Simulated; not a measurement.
# TlS2Sc, a composed functional with spin-orbit coupling: a self-consistent calculation at fixed positions

Program: an electronic-structure code (development build), plane waves with its own PAW datasets. The cell is a known structure type with other elements put in, then strained and with its atoms displaced. It was generated, and needn't be a real material.

## Input

Lengths are in Å, energies in eV and positions fractional. Keys for the starting density, mixing and convergence are left out.

```yaml
crystal:
  lattice:
    - [3.55862, -0.037755, 0.004997]
    - [-1.812007, 3.122235, 0.007787]
    - [-1.779889, 1.077854, 7.499865]
  atoms:
    - { symbol: Tl, position: [0.191599, 0.825475, 0.499351] }
    - { symbol: S, position: [0.424947, 0.615806, 0.173885] }
    - { symbol: Sc, position: [0.008394, 0.986232, 0.00993] }
    - { symbol: S, position: [0.571882, 0.369153, 0.820911] }
kpoints:
  mp_grid: { grid: [4, 4, 1], shift: [0, 0, 0] }
magnetization:
  noncollinear: true
  spin_orbit: true
scf:
  occupations: { method: fermi_dirac }
hamiltonian:
  pseudopotentials: { kind: paw_fr }
  xc: { exchange: pbesol, correlation: pbesol, exx: { coeff: 0.303 } }
basis:
  ecutwfc: 420
```

## Result

The hybrid ran on the mesh above. Its free energy and density were then corrected to a 6×6×3 mesh, by adding the change that a PBEsol run showed between the two meshes.

- Free energy: -15258.1526 eV per cell, -3814.5382 eV per atom (its zero depends on the PAW datasets)
- Valence electrons: 36
- k-points at the start of the run: 10
- Spin: spinor wavefunctions, with every site's spin moment under 0.01 μB

Electrons near each atom are the smooth valence density's integral over a sphere (radii in Å: Tl 1.40, S 1.32, Sc 1.40). The spheres may overlap, only waves up to 11 Å⁻¹ are summed, and the values aren't ionic charges.

| Atom | Electrons |
|---|---|
| Tl 1 | 11.16 |
| S 2 | 5.58 |
| Sc 3 | 9.92 |
| S 4 | 5.48 |

Long-wave Fourier components of the smooth valence density, as its integral over the cell times exp(-iG·r), in electrons:

| h k l | d, Å | Re | Im |
|---|---|---|---|
| 0 0 1 | 7.499 | 3.06 | -0.55 |
| 0 0 2 | 3.749 | 11.3 | -0.98 |
| 1 -1 -1 | 3.086 | 7.23 | 5.03 |
| 0 1 0 | 3.071 | 5.61 | 6.70 |
| 1 0 0 | 3.033 | 3.90 | -6.93 |
| 1 -1 0 | 3.002 | 3.36 | -6.10 |
| 0 1 1 | 2.996 | 4.78 | -5.90 |
| 1 0 -1 | 2.947 | 3.69 | 6.41 |
| 1 -1 -2 | 2.726 | -2.67 | -4.41 |
| 0 1 -1 | 2.709 | -1.34 | -4.77 |
| 1 0 1 | 2.694 | -0.04 | 4.97 |
| 0 1 2 | 2.562 | 11.8 | 5.25 |
| 1 -1 1 | 2.560 | 12.9 | 3.15 |
| 1 0 -2 | 2.523 | 10.5 | -5.00 |

This state isn't known to be the ground state.
